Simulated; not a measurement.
# F12Cd2Pt2, PBE: a self-consistent calculation at fixed positions

Program: an electronic-structure code (development build), plane waves with its own PAW datasets. The cell is a slab in vacuum. It was generated, and needn't be a real material.

## Input

Lengths are in Å, energies in eV and positions fractional. Keys for the starting density, mixing and convergence are left out.

```yaml
crystal:
  lattice:
    - [5.233441, 0.0, 0.0]
    - [-2.84126, -5.020785, 0.0]
    - [0.0, 0.0, 17.152923]
  atoms:
    - { symbol: F, position: [0.940429, 0.987694, 0.186463] }
    - { symbol: F, position: [0.512377, 0.192688, 0.426831] }
    - { symbol: F, position: [0.892982, 0.800594, 0.01581] }
    - { symbol: F, position: [0.464026, 0.038744, 0.262973] }
    - { symbol: F, position: [0.465527, 0.894278, 0.102214] }
    - { symbol: F, position: [0.03333, 0.129692, 0.352483] }
    - { symbol: F, position: [0.494593, 0.346085, 0.143687] }
    - { symbol: F, position: [0.100027, 0.594897, 0.395429] }
    - { symbol: F, position: [0.942091, 0.268106, 0.077176] }
    - { symbol: F, position: [0.543594, 0.529479, 0.324399] }
    - { symbol: F, position: [0.969243, 0.429472, 0.226917] }
    - { symbol: F, position: [0.573857, 0.679758, 0.469291] }
    - { symbol: Cd, position: [0.415336, 0.546088, 0.04305] }
    - { symbol: Cd, position: [0.005894, 0.767899, 0.288833] }
    - { symbol: Pt, position: [0.712222, 0.150544, 0.166408] }
    - { symbol: Pt, position: [0.311113, 0.398832, 0.415068] }
kpoints:
  mp_grid: { grid: [4, 4, 1], shift: [0.0, 0.5, 0.0] }
magnetization:
  spin_polarized: false
scf:
  occupations: { method: fermi_dirac }
  lower_state_search: "off"
hamiltonian:
  pseudopotentials: { kind: paw }
  xc: pbe
basis:
  ecutwfc: 420
```

## Result

- Free energy: -51243.6938 eV per cell, -3202.7309 eV per atom (its zero depends on the PAW datasets)
- Energy extrapolated to zero smearing: -51243.6130 eV per cell
- Valence electrons: 160
- k-points at the start of the run: 8
- Spin: not polarised

Electrons near each atom are the smooth valence density's integral over a sphere (radii in Å: F 0.96, Cd 1.40, Pt 1.40). The spheres may overlap, only waves up to 11 Å⁻¹ are summed, and the values aren't ionic charges.

| Atom | Electrons |
|---|---|
| F 1 | 6.74 |
| F 2 | 6.64 |
| F 3 | 6.59 |
| F 4 | 6.69 |
| F 5 | 6.85 |
| F 6 | 6.77 |
| F 7 | 6.69 |
| F 8 | 6.70 |
| F 9 | 6.75 |
| F 10 | 6.71 |
| F 11 | 6.82 |
| F 12 | 6.77 |
| Cd 13 | 18.47 |
| Cd 14 | 18.60 |
| Pt 15 | 18.19 |
| Pt 16 | 17.78 |

Long-wave Fourier components of the smooth valence density, as its integral over the cell times exp(-iG·r), in electrons:

| h k l | d, Å | Re | Im |
|---|---|---|---|
| 0 0 1 | 17.153 | 8.02 | -103 |
| 0 0 2 | 8.576 | -1.54 | 0.00 |
| 0 0 3 | 5.718 | 8.99 | -34.9 |
| 0 1 0 | 5.021 | -15.3 | -4.02 |
| 0 1 1 | 4.819 | 0.60 | 1.07 |
| 0 1 -1 | 4.819 | 14.5 | 2.01 |
| 1 -1 0 | 4.725 | 13.7 | 9.76 |
| 1 -1 1 | 4.555 | -10.3 | 15.3 |
| 1 -1 -1 | 4.555 | -3.57 | 10.0 |
| 1 0 0 | 4.555 | -8.49 | -1.23 |
| 1 0 1 | 4.402 | 0.42 | 10.1 |
| 1 0 -1 | 4.402 | -6.66 | 20.8 |
| 0 1 2 | 4.333 | -35.3 | -12.3 |
| 0 1 -2 | 4.333 | -14.6 | 18.8 |

This state isn't known to be the ground state.
